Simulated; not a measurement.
# PbSnLa3, a composed functional: a self-consistent calculation at fixed positions

Program: an electronic-structure code (development build), plane waves with its own PAW datasets. The cell is a known structure type with other elements put in, at an estimated volume. It was generated, and needn't be a real material.

## Input

Lengths are in Å, energies in eV and positions fractional. Keys for the starting density, mixing and convergence are left out.

```yaml
crystal:
  lattice:
    - [5.49895, 0.0, 0.0]
    - [0.0, 5.49895, 0.0]
    - [0.0, 0.0, 5.49895]
  atoms:
    - { symbol: Pb, position: [0.0, 0.0, 0.0] }
    - { symbol: Sn, position: [0.5, 0.5, 0.5] }
    - { symbol: La, position: [0.0, 0.5, 0.5] }
    - { symbol: La, position: [0.5, 0.0, 0.5] }
    - { symbol: La, position: [0.5, 0.5, 0.0] }
kpoints:
  mp_grid: { grid: [2, 2, 2], shift: [0, 0, 0] }
magnetization:
  spin_polarized: false
scf:
  occupations: { method: cold, width: 0.0165 }
hamiltonian:
  pseudopotentials: { kind: paw }
  xc: { preset: r2scan0, exx: 0.246 }
basis:
  ecutwfc: 500
```

## Result

The hybrid ran on the mesh above. Its free energy and density were then corrected to a 4×4×4 mesh, by adding the change that an r2SCAN run showed between the two meshes.

- Free energy: -36750.1704 eV per cell, -7350.0341 eV per atom (its zero depends on the PAW datasets)
- Valence electrons: 61
- k-points at the start of the run: 4
- Spin: not polarised

Electrons near each atom are the smooth valence density's integral over a sphere (radii in Å: Pb 1.40, Sn 1.40, La 1.40). The spheres may overlap, only waves up to 11 Å⁻¹ are summed, and the values aren't ionic charges.

| Atom | Electrons |
|---|---|
| Pb 1 | 12.00 |
| Sn 2 | 13.11 |
| La 3 | 8.30 |
| La 4 | 8.30 |
| La 5 | 8.30 |

Long-wave Fourier components of the smooth valence density, as its integral over the cell times exp(-iG·r), in electrons:

| h k l | d, Å | Re | Im |
|---|---|---|---|
| 0 0 1 | 5.499 | -8.13 | 0.00 |
| 0 1 0 | 5.499 | -8.13 | 0.00 |
| 1 0 0 | 5.499 | -8.13 | 0.00 |
| 0 1 1 | 3.888 | 13.9 | 0.00 |
| 0 1 -1 | 3.888 | 13.9 | 0.00 |
| 1 0 1 | 3.888 | 13.9 | 0.00 |
| 1 0 -1 | 3.888 | 13.9 | 0.00 |
| 1 1 0 | 3.888 | 13.9 | 0.00 |
| 1 -1 0 | 3.888 | 13.9 | 0.00 |
| 1 1 1 | 3.175 | 12.3 | 0.00 |
| 1 1 -1 | 3.175 | 12.3 | 0.00 |
| 1 -1 1 | 3.175 | 12.3 | 0.00 |
| 1 -1 -1 | 3.175 | 12.3 | 0.00 |
| 0 0 2 | 2.749 | 24.2 | 0.00 |

This state isn't known to be the ground state.
